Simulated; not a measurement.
# F6EuBiK2, PBEsol: a self-consistent calculation at fixed positions

Program: an electronic-structure code (development build), plane waves with its own PAW datasets. The cell is a known structure type with other elements put in, at an estimated volume. It was generated, and needn't be a real material.

## Input

Lengths are in Å, energies in eV and positions fractional. Keys for the starting density, mixing and convergence are left out.

```yaml
crystal:
  lattice:
    - [0.0, 4.490878, 4.490878]
    - [4.490878, 0.0, 4.490878]
    - [4.490878, 4.490878, 0.0]
  atoms:
    - { symbol: F, position: [0.76, 0.24, 0.24] }
    - { symbol: F, position: [0.24, 0.76, 0.24] }
    - { symbol: F, position: [0.24, 0.76, 0.76] }
    - { symbol: F, position: [0.76, 0.24, 0.76] }
    - { symbol: F, position: [0.24, 0.24, 0.76] }
    - { symbol: F, position: [0.76, 0.76, 0.24] }
    - { symbol: Eu, position: [0.5, 0.5, 0.5] }
    - { symbol: Bi, position: [0.0, 0.0, 0.0] }
    - { symbol: K, position: [0.25, 0.25, 0.25] }
    - { symbol: K, position: [0.75, 0.75, 0.75] }
kpoints:
  mp_grid: { grid: [4, 4, 4], shift: [0.0, 0.0, 0.0] }
magnetization:
  spin_polarized: false
scf:
  occupations: { method: fermi_dirac }
  lower_state_search: "off"
hamiltonian:
  pseudopotentials: { kind: paw }
  xc: pbesol
basis:
  ecutwfc: 420
```

## Result

- Free energy: -28742.0479 eV per cell, -2874.2048 eV per atom (its zero depends on the PAW datasets)
- Energy extrapolated to zero smearing: -28741.5372 eV per cell
- Valence electrons: 92
- k-points at the start of the run: 8
- Spin: not polarised

Electrons near each atom are the smooth valence density's integral over a sphere (radii in Å: F 0.96, Eu 1.40, Bi 1.40, K 1.40). The spheres may overlap, only waves up to 11 Å⁻¹ are summed, and the values aren't ionic charges.

| Atom | Electrons |
|---|---|
| F 1 | 6.72 |
| F 2 | 6.72 |
| F 3 | 6.72 |
| F 4 | 6.72 |
| F 5 | 6.72 |
| F 6 | 6.72 |
| Eu 7 | 14.93 |
| Bi 8 | 13.00 |
| K 9 | 7.82 |
| K 10 | 7.82 |

Long-wave Fourier components of the smooth valence density, as its integral over the cell times exp(-iG·r), in electrons:

| h k l | d, Å | Re | Im |
|---|---|---|---|
| 0 0 1 | 5.186 | 0.46 | 0.00 |
| 0 1 0 | 5.186 | 0.46 | 0.00 |
| 1 0 0 | 5.186 | 0.46 | 0.00 |
| 1 1 1 | 5.186 | 0.46 | 0.00 |
| 0 1 1 | 4.491 | 23.0 | 0.00 |
| 1 0 1 | 4.491 | 23.0 | 0.00 |
| 1 1 0 | 4.491 | 23.0 | 0.00 |
| 0 1 -1 | 3.175 | 18.0 | 0.00 |
| 1 0 -1 | 3.175 | 18.0 | 0.00 |
| 1 1 2 | 3.175 | 18.0 | 0.00 |
| 1 -1 0 | 3.175 | 18.0 | 0.00 |
| 1 2 1 | 3.175 | 18.0 | 0.00 |
| 2 1 1 | 3.175 | 18.0 | 0.00 |
| 0 1 2 | 2.708 | -2.50 | 0.00 |

This state isn't known to be the ground state.
